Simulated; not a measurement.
# ScBi, r2SCAN: a self-consistent calculation at fixed positions

Program: an electronic-structure code (development build), plane waves with its own PAW datasets. The cell is a known structure type with other elements put in, at an estimated volume. It was generated, and needn't be a real material.

## Input

Lengths are in Å, energies in eV and positions fractional. Keys for the starting density, mixing and convergence are left out.

```yaml
crystal:
  lattice:
    - [3.669118, 0.0, 0.0]
    - [0.0, 3.669118, 0.0]
    - [0.0, 0.0, 3.669118]
  atoms:
    - { symbol: Sc, position: [0.5, 0.5, 0.5] }
    - { symbol: Bi, position: [0.0, 0.0, 0.0] }
kpoints:
  mp_grid: { grid: [5, 5, 5], shift: [0.0, 0.0, 0.0] }
magnetization:
  spin_polarized: false
scf:
  occupations: { method: gaussian, width: 0.0187 }
  lower_state_search: "off"
hamiltonian:
  pseudopotentials: { kind: paw }
  xc: r2scan
basis:
  ecutwfc: 500
```

## Result

- Free energy: -14552.5532 eV per cell, -7276.2766 eV per atom (its zero depends on the PAW datasets)
- Energy extrapolated to zero smearing: -14552.5522 eV per cell
- Valence electrons: 26
- k-points at the start of the run: 10
- Spin: not polarised

Electrons near each atom are the smooth valence density's integral over a sphere (radii in Å: Sc 1.40, Bi 1.40). The spheres may overlap, only waves up to 11 Å⁻¹ are summed, and the values aren't ionic charges.

| Atom | Electrons |
|---|---|
| Sc 1 | 9.41 |
| Bi 2 | 13.05 |

Long-wave Fourier components of the smooth valence density, as the integral over the cell of the density times exp(-iG·r), in electrons:

| h k l | d, Å | Re | Im |
|---|---|---|---|
| 0 0 1 | 3.669 | 2.34 | 0.00 |
| 0 1 0 | 3.669 | 2.34 | 0.00 |
| 1 0 0 | 3.669 | 2.34 | 0.00 |
| 0 1 1 | 2.595 | 12.1 | 0.00 |
| 0 1 -1 | 2.595 | 12.1 | 0.00 |
| 1 0 1 | 2.595 | 12.1 | 0.00 |
| 1 0 -1 | 2.595 | 12.1 | 0.00 |
| 1 1 0 | 2.595 | 12.1 | 0.00 |
| 1 -1 0 | 2.595 | 12.1 | 0.00 |
| 1 1 1 | 2.118 | 0.32 | 0.00 |
| 1 1 -1 | 2.118 | 0.32 | 0.00 |
| 1 -1 1 | 2.118 | 0.32 | 0.00 |
| 1 -1 -1 | 2.118 | 0.32 | 0.00 |
| 0 0 2 | 1.835 | 7.15 | 0.00 |

This state isn't known to be the ground state.
